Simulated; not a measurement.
# Ca2Sn2O6, a composed functional: a self-consistent calculation at fixed positions

Program: an electronic-structure code (development build), plane waves with its own PAW datasets. The cell is a known structure type with other elements put in, at an estimated volume, with no exact symmetry. It was generated, and needn't be a real material.

## Input

Lengths are in Å, energies in eV and positions fractional. Keys for the starting density, mixing and convergence are left out.

```yaml
crystal:
  lattice:
    - [2.62802091, -1.84640156, -4.71316552]
    - [0.00888195, 3.07084996, -4.66769738]
    - [3.55026015, 1.80260629, 4.67164749]
  atoms:
    - { symbol: Ca, position: [0.368465, 0.40438, 0.111979] }
    - { symbol: Ca, position: [0.627983, 0.647692, 0.907061] }
    - { symbol: Sn, position: [0.139344, 0.150803, 0.446609] }
    - { symbol: Sn, position: [0.862862, 0.850434, 0.546115] }
    - { symbol: O, position: [0.538874, 0.968282, 0.697213] }
    - { symbol: O, position: [0.208491, 0.620642, 0.735112] }
    - { symbol: O, position: [0.940157, 0.215815, 0.694845] }
    - { symbol: O, position: [0.446847, 0.048156, 0.291145] }
    - { symbol: O, position: [0.7692, 0.427141, 0.277486] }
    - { symbol: O, position: [0.071647, 0.828374, 0.300118] }
kpoints:
  mp_grid: { grid: [4, 4, 4], shift: [0.5, 0.5, 0.5] }
magnetization:
  spin_polarized: false
scf:
  occupations: { method: gaussian, width: 0.1538 }
  lower_state_search: "off"
hamiltonian:
  pseudopotentials: { kind: paw }
  xc: { exchange: { rpbe: 0.42, b88: 0.58 }, correlation: lyp }
basis:
  ecutwfc: 420
```

## Result

- Free energy: -19139.1721 eV per cell, -1913.9172 eV per atom (its zero depends on the PAW datasets)
- Energy extrapolated to zero smearing: -19139.1721 eV per cell
- Valence electrons: 84
- k-points at the start of the run: 32
- Spin: not polarised

Electrons near each atom are the smooth valence density's integral over a sphere (radii in Å: Ca 1.40, Sn 1.40, O 0.95). The spheres may overlap, only waves up to 11 Å⁻¹ are summed, and the values aren't ionic charges.

| Atom | Electrons |
|---|---|
| Ca 1 | 8.65 |
| Ca 2 | 8.55 |
| Sn 3 | 13.13 |
| Sn 4 | 12.68 |
| O 5 | 5.70 |
| O 6 | 5.75 |
| O 7 | 5.76 |
| O 8 | 5.69 |
| O 9 | 5.73 |
| O 10 | 5.91 |

Long-wave Fourier components of the smooth valence density, as its integral over the cell times exp(-iG·r), in electrons:

| h k l | d, Å | Re | Im |
|---|---|---|---|
| 0 0 1 | 5.184 | -17.0 | -1.31 |
| 1 0 0 | 4.694 | 5.02 | -0.93 |
| 1 1 -1 | 4.685 | 5.28 | 1.84 |
| 0 1 0 | 4.555 | 7.28 | 1.93 |
| 1 1 0 | 4.146 | -3.94 | -1.50 |
| 0 1 -1 | 4.120 | -12.2 | 1.29 |
| 1 0 -1 | 4.107 | -12.9 | -1.08 |
| 1 0 1 | 3.073 | -22.7 | 0.72 |
| 1 1 -2 | 3.052 | -22.8 | 0.67 |
| 0 1 1 | 2.989 | -25.6 | 2.22 |
| 2 1 -1 | 2.852 | 12.0 | -0.24 |
| 1 2 -1 | 2.792 | 16.7 | -0.65 |
| 1 -1 0 | 2.784 | 11.5 | -0.37 |
| 0 1 -2 | 2.635 | 4.72 | -0.11 |

This state isn't known to be the ground state.
